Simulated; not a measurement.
# V4In4, a composed functional: a self-consistent calculation at fixed positions

Program: an electronic-structure code (development build), plane waves with its own PAW datasets. The cell is disordered. It was generated, and needn't be a real material.

## Input

Lengths are in Å, energies in eV and positions fractional. Keys for the starting density, mixing and convergence are left out.

```yaml
crystal:
  lattice:
    - [4.899196, 0.646102, 0.297203]
    - [-1.247081, 5.240639, 0.935126]
    - [-1.182055, -0.038191, 6.074486]
  atoms:
    - { symbol: V, position: [0.339357, 0.02811, 0.934665] }
    - { symbol: V, position: [0.800289, 0.461628, 0.97948] }
    - { symbol: V, position: [0.598634, 0.619417, 0.52981] }
    - { symbol: V, position: [0.533494, 0.17934, 0.33314] }
    - { symbol: In, position: [0.133033, 0.836281, 0.565234] }
    - { symbol: In, position: [0.090495, 0.386941, 0.429843] }
    - { symbol: In, position: [0.814844, 0.092664, 0.742264] }
    - { symbol: In, position: [0.839292, 0.87692, 0.168164] }
kpoints:
  mp_grid: { grid: [4, 4, 3], shift: [0.5, 0.5, 0.5] }
magnetization:
  spin_polarized: false
scf:
  occupations: { method: fermi_dirac }
  lower_state_search: "off"
hamiltonian:
  pseudopotentials: { kind: paw }
  xc:
    exchange: { pbe: { weight: 1.0, kappa: 0.488, mu: 0.161 } }
    correlation: pbesol
basis:
  ecutwfc: 420
```

## Result

- Free energy: -33781.4190 eV per cell, -4222.6774 eV per atom (its zero depends on the PAW datasets)
- Energy extrapolated to zero smearing: -33781.2277 eV per cell
- Valence electrons: 104
- k-points at the start of the run: 24
- Spin: not polarised

Electrons near each atom are the smooth valence density's integral over a sphere (radii in Å: V 1.40, In 1.40). The spheres may overlap, only waves up to 11 Å⁻¹ are summed, and the values aren't ionic charges.

| Atom | Electrons |
|---|---|
| V 1 | 11.89 |
| V 2 | 11.83 |
| V 3 | 12.00 |
| V 4 | 12.03 |
| In 5 | 11.81 |
| In 6 | 11.72 |
| In 7 | 11.88 |
| In 8 | 11.79 |

Long-wave Fourier components of the smooth valence density, as its integral over the cell times exp(-iG·r), in electrons:

| h k l | d, Å | Re | Im |
|---|---|---|---|
| 0 0 1 | 6.016 | -10.4 | -0.67 |
| 0 1 0 | 5.339 | 10.8 | -3.30 |
| 1 0 0 | 4.897 | 3.37 | 14.6 |
| 0 1 1 | 4.450 | 6.70 | 0.07 |
| 1 0 -1 | 4.032 | -1.44 | 5.62 |
| 1 -1 0 | 3.733 | -2.96 | -12.4 |
| 0 1 -1 | 3.653 | 11.7 | -8.58 |
| 1 0 1 | 3.600 | 2.16 | 12.2 |
| 1 -1 -1 | 3.550 | -3.41 | -8.39 |
| 1 1 0 | 3.497 | -1.81 | -2.46 |
| 1 1 1 | 3.086 | 5.96 | 7.01 |
| 0 0 2 | 3.008 | 15.7 | 5.39 |
| 1 1 -1 | 2.964 | -20.6 | -20.0 |
| 1 -1 1 | 2.894 | -6.77 | -14.3 |

This state isn't known to be the ground state.
